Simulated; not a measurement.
# Cr2O4, PBE +U: a self-consistent calculation at fixed positions

Program: an electronic-structure code (development build), plane waves with its own PAW datasets. The cell is a known structure type with other elements put in, at an estimated volume. It was generated, and needn't be a real material.

## Input

Lengths are in Å, energies in eV and positions fractional. Keys for the starting density, mixing and convergence are left out.

```yaml
crystal:
  lattice:
    - [4.44616684, 0.0, 0.0]
    - [0.0, 4.44616684, 0.0]
    - [0.0, 0.0, 2.92269523]
  atoms:
    - { symbol: Cr, position: [0.0, 0.0, 0.0], spin: 2.0 }
    - { symbol: Cr, position: [0.5, 0.5, 0.5], spin: 2.0 }
    - { symbol: O, position: [0.304, 0.304, 0.0] }
    - { symbol: O, position: [0.696, 0.696, 0.0] }
    - { symbol: O, position: [0.804, 0.196, 0.5] }
    - { symbol: O, position: [0.196, 0.804, 0.5] }
kpoints:
  mp_grid: { grid: [4, 4, 6], shift: [0.0, 0.0, 0.0] }
magnetization:
  spin_polarized: true
scf:
  occupations: { method: fermi_dirac }
hamiltonian:
  pseudopotentials: { kind: paw }
  xc: pbe
  hubbard:
    projectors: all-electron-ortho-atomic
    sites: [{ species: Cr, l: d, u_eff: 3.48 }]
basis:
  ecutwfc: 420
```

## Result

- Free energy: -9021.0956 eV per cell, -1503.5159 eV per atom (its zero depends on the PAW datasets)
- Energy extrapolated to zero smearing: -9021.0730 eV per cell
- Valence electrons: 52
- k-points at the start of the run: 24
- Spin: collinear
- Total spin moment of the cell: about 4.0 μB

Electrons near each atom are the smooth valence density's integral over a sphere (radii in Å: Cr 1.40, O 0.95). The spheres may overlap, only waves up to 11 Å⁻¹ are summed, and the values aren't ionic charges. The spin moments are the program's own, from other spheres that don't overlap.

| Atom | Electrons | Spin moment, μB |
|---|---|---|
| Cr 1 | 14.61 | 2.02 |
| Cr 2 | 14.61 | 2.02 |
| O 3 | 5.74 | -0.23 |
| O 4 | 5.74 | -0.23 |
| O 5 | 5.74 | -0.23 |
| O 6 | 5.74 | -0.23 |

Long-wave Fourier components of the smooth valence density, as its integral over the cell times exp(-iG·r), in electrons:

| h k l | d, Å | Re | Im |
|---|---|---|---|
| 1 1 0 | 3.144 | 20.9 | 0.00 |
| 1 -1 0 | 3.144 | 20.9 | 0.00 |
| 0 1 1 | 2.442 | 10.8 | 0.00 |
| 0 1 -1 | 2.442 | 10.8 | 0.00 |
| 1 0 1 | 2.442 | 10.8 | 0.00 |
| 1 0 -1 | 2.442 | 10.8 | 0.00 |
| 0 2 0 | 2.223 | 3.94 | 0.00 |
| 2 0 0 | 2.223 | 3.94 | 0.00 |
| 1 1 1 | 2.141 | -11.7 | 0.00 |
| 1 1 -1 | 2.141 | -11.7 | 0.00 |
| 1 -1 1 | 2.141 | 11.7 | 0.00 |
| 1 -1 -1 | 2.141 | 11.7 | 0.00 |
| 1 2 0 | 1.988 | 7.14 | 0.00 |
| 1 -2 0 | 1.988 | -7.14 | 0.00 |

This state isn't known to be the ground state.
